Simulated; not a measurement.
# CsIO3, a composed functional: a self-consistent calculation at fixed positions

Program: an electronic-structure code (development build), plane waves with its own PAW datasets. The cell matches entry 4002889 of the Crystallography Open Database, at 1.022 times its volume per atom.

## Input

Lengths are in Å, energies in eV and positions fractional. Keys for the starting density, mixing and convergence are left out.

```yaml
crystal:
  lattice:
    - [3.326352, 1.920472, 2.715098]
    - [-3.326352, 1.920472, 2.715098]
    - [0.0, -3.840944, 2.715098]
  atoms:
    - { symbol: Cs, position: [0.3119, 0.3119, 0.3119] }
    - { symbol: I, position: [0.8033, 0.8033, 0.8033] }
    - { symbol: O, position: [0.8117, 0.3986, 0.8117] }
    - { symbol: O, position: [0.8117, 0.8117, 0.3986] }
    - { symbol: O, position: [0.3986, 0.8117, 0.8117] }
kpoints:
  mp_grid: { grid: [4, 4, 4], shift: [0.0, 0.0, 0.0] }
magnetization:
  spin_polarized: false
scf:
  occupations: { method: fermi_dirac, width: 0.03 }
  lower_state_search: "off"
hamiltonian:
  pseudopotentials: { kind: paw }
  xc: { exchange: { b88: 0.52, rpbe: 0.48 }, correlation: lda }
basis:
  ecutwfc: 420
```

## Result

- Free energy: -15067.0989 eV per cell, -3013.4198 eV per atom (its zero depends on the PAW datasets)
- Energy extrapolated to zero smearing: -15067.0989 eV per cell
- Valence electrons: 44
- k-points at the start of the run: 13
- Spin: not polarised

Electrons near each atom are the smooth valence density's integral over a sphere (radii in Å: Cs 1.40, I 1.40, O 0.95). The spheres may overlap, only waves up to 11 Å⁻¹ are summed, and the values aren't ionic charges.

| Atom | Electrons |
|---|---|
| Cs 1 | 6.74 |
| I 2 | 15.48 |
| O 3 | 5.66 |
| O 4 | 5.66 |
| O 5 | 5.66 |

Long-wave Fourier components of the smooth valence density, as the integral over the cell of the density times exp(-iG·r), in electrons:

| h k l | d, Å | Re | Im |
|---|---|---|---|
| 0 0 1 | 4.704 | 1.88 | 13.9 |
| 0 1 0 | 4.704 | 1.88 | 13.9 |
| 1 0 0 | 4.704 | 1.88 | 13.9 |
| 0 1 -1 | 3.326 | 10.9 | 0.00 |
| 1 0 -1 | 3.326 | 10.9 | 0.00 |
| 1 -1 0 | 3.326 | 10.9 | 0.00 |
| 0 1 1 | 3.326 | -12.0 | 3.18 |
| 1 0 1 | 3.326 | -12.0 | 3.18 |
| 1 1 0 | 3.326 | -12.0 | 3.18 |
| 1 1 -1 | 2.716 | -4.00 | -2.76 |
| 1 -1 1 | 2.716 | -4.00 | -2.76 |
| 1 -1 -1 | 2.716 | -4.00 | 2.76 |
| 1 1 1 | 2.715 | 7.04 | -5.65 |
| 0 0 2 | 2.352 | -11.3 | 14.8 |

This state isn't known to be the ground state.
